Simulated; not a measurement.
# Ba2Co2Cl6, r2SCAN: a self-consistent calculation at fixed positions

Program: an electronic-structure code (development build), plane waves with its own PAW datasets. The cell is a known structure type with other elements put in, then strained and with its atoms displaced. It was generated, and needn't be a real material.

## Input

Lengths are in Å, energies in eV and positions fractional. Keys for the starting density, mixing and convergence are left out.

```yaml
crystal:
  lattice:
    - [6.936192, -0.201905, 0.064067]
    - [-3.642951, 6.222258, -0.064986]
    - [0.050437, -0.029955, 5.576242]
  atoms:
    - { symbol: Ba, position: [0.329577, 0.658888, 0.243677] }
    - { symbol: Ba, position: [0.661561, 0.329831, 0.740267] }
    - { symbol: Co, position: [0.992236, 0.997899, 0.984079] }
    - { symbol: Co, position: [0.00475, 0.004185, 0.49038] }
    - { symbol: Cl, position: [0.165276, 0.33231, 0.732258] }
    - { symbol: Cl, position: [0.664944, 0.839886, 0.732968] }
    - { symbol: Cl, position: [0.175488, 0.835613, 0.734537] }
    - { symbol: Cl, position: [0.832131, 0.668612, 0.252587] }
    - { symbol: Cl, position: [0.349696, 0.176644, 0.248254] }
    - { symbol: Cl, position: [0.833996, 0.168311, 0.232662] }
kpoints:
  mp_grid: { grid: [3, 3, 3], shift: [0.0, 0.0, 0.5] }
magnetization:
  spin_polarized: false
scf:
  occupations: { method: fermi_dirac }
  lower_state_search: "off"
hamiltonian:
  pseudopotentials: { kind: paw }
  xc: r2scan
basis:
  ecutwfc: 500
```

## Result

- Free energy: -28708.1826 eV per cell, -2870.8183 eV per atom (its zero depends on the PAW datasets)
- Energy extrapolated to zero smearing: -28707.9963 eV per cell
- Valence electrons: 96
- k-points at the start of the run: 14
- Spin: not polarised

Electrons near each atom are the smooth valence density's integral over a sphere (radii in Å: Ba 1.40, Co 1.39, Cl 1.28). The spheres may overlap, only waves up to 11 Å⁻¹ are summed, and the values aren't ionic charges.

| Atom | Electrons |
|---|---|
| Ba 1 | 7.26 |
| Ba 2 | 7.26 |
| Co 3 | 16.39 |
| Co 4 | 16.48 |
| Cl 5 | 6.29 |
| Cl 6 | 6.30 |
| Cl 7 | 6.27 |
| Cl 8 | 6.28 |
| Cl 9 | 6.28 |
| Cl 10 | 6.28 |

Long-wave Fourier components of the smooth valence density, as its integral over the cell times exp(-iG·r), in electrons:

| h k l | d, Å | Re | Im |
|---|---|---|---|
| 1 -1 0 | 6.181 | 29.7 | 0.76 |
| 0 1 0 | 6.113 | 29.9 | -0.83 |
| 1 0 0 | 5.883 | 29.0 | 0.27 |
| 0 0 1 | 5.575 | -1.43 | 0.53 |
| 1 -1 1 | 4.184 | -0.21 | 1.14 |
| 0 1 -1 | 4.140 | -0.38 | -1.38 |
| 0 1 1 | 4.099 | 0.52 | 1.48 |
| 1 -1 -1 | 4.098 | -0.81 | 0.79 |
| 1 0 1 | 4.068 | -0.17 | 1.97 |
| 1 0 -1 | 4.026 | 0.14 | 0.96 |
| 1 -2 0 | 3.604 | 27.5 | 0.65 |
| 2 -1 0 | 3.463 | 27.0 | 1.77 |
| 1 1 0 | 3.428 | 26.8 | 1.04 |
| 2 -2 0 | 3.091 | 10.6 | 0.88 |

This state isn't known to be the ground state.
